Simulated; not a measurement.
# CaSn3, a composed functional: a self-consistent calculation at fixed positions

Program: an electronic-structure code (development build), plane waves with its own PAW datasets. The cell is a known structure type with other elements put in, at an estimated volume. It was generated, and needn't be a real material.

## Input

Lengths are in Å, energies in eV and positions fractional. Keys for the starting density, mixing and convergence are left out.

```yaml
crystal:
  lattice:
    - [4.651495, 0.0, 0.0]
    - [0.0, 4.651495, 0.0]
    - [0.0, 0.0, 4.651495]
  atoms:
    - { symbol: Ca, position: [0.0, 0.0, 0.0] }
    - { symbol: Sn, position: [0.0, 0.5, 0.5] }
    - { symbol: Sn, position: [0.5, 0.0, 0.5] }
    - { symbol: Sn, position: [0.5, 0.5, 0.0] }
kpoints:
  mp_grid: { grid: [2, 2, 2], shift: [0, 0, 0] }
magnetization:
  spin_polarized: false
scf:
  occupations: { method: gaussian, width: 0.0467 }
hamiltonian:
  pseudopotentials: { kind: paw }
  xc:
    exchange: hjs_pbesol
    correlation: pbesol
    exx: { coeff: 0.349, omega: 0.276 }
basis:
  ecutwfc: 420
```

## Result

The hybrid ran on the mesh above. Its free energy and density were then corrected to a 4×4×4 mesh, by adding the change that a PBEsol run showed between the two meshes.

- Free energy: -19756.4615 eV per cell, -4939.1154 eV per atom (its zero depends on the PAW datasets)
- Valence electrons: 52
- k-points at the start of the run: 4
- Spin: not polarised

Electrons near each atom are the smooth valence density's integral over a sphere (radii in Å: Ca 1.40, Sn 1.40). The spheres may overlap, only waves up to 11 Å⁻¹ are summed, and the values aren't ionic charges.

| Atom | Electrons |
|---|---|
| Ca 1 | 8.47 |
| Sn 2 | 12.21 |
| Sn 3 | 12.21 |
| Sn 4 | 12.21 |

Long-wave Fourier components of the smooth valence density, as its integral over the cell times exp(-iG·r), in electrons:

| h k l | d, Å | Re | Im |
|---|---|---|---|
| 0 0 1 | 4.652 | -3.38 | 0.00 |
| 0 1 0 | 4.652 | -3.38 | 0.00 |
| 1 0 0 | 4.652 | -3.38 | 0.00 |
| 0 1 1 | 3.289 | -2.85 | 0.00 |
| 0 1 -1 | 3.289 | -2.85 | 0.00 |
| 1 0 1 | 3.289 | -2.85 | 0.00 |
| 1 0 -1 | 3.289 | -2.85 | 0.00 |
| 1 1 0 | 3.289 | -2.85 | 0.00 |
| 1 -1 0 | 3.289 | -2.85 | 0.00 |
| 1 1 1 | 2.686 | 27.0 | 0.00 |
| 1 1 -1 | 2.686 | 27.0 | 0.00 |
| 1 -1 1 | 2.686 | 27.0 | 0.00 |
| 1 -1 -1 | 2.686 | 27.0 | 0.00 |
| 0 0 2 | 2.326 | 23.2 | 0.00 |

This state isn't known to be the ground state.
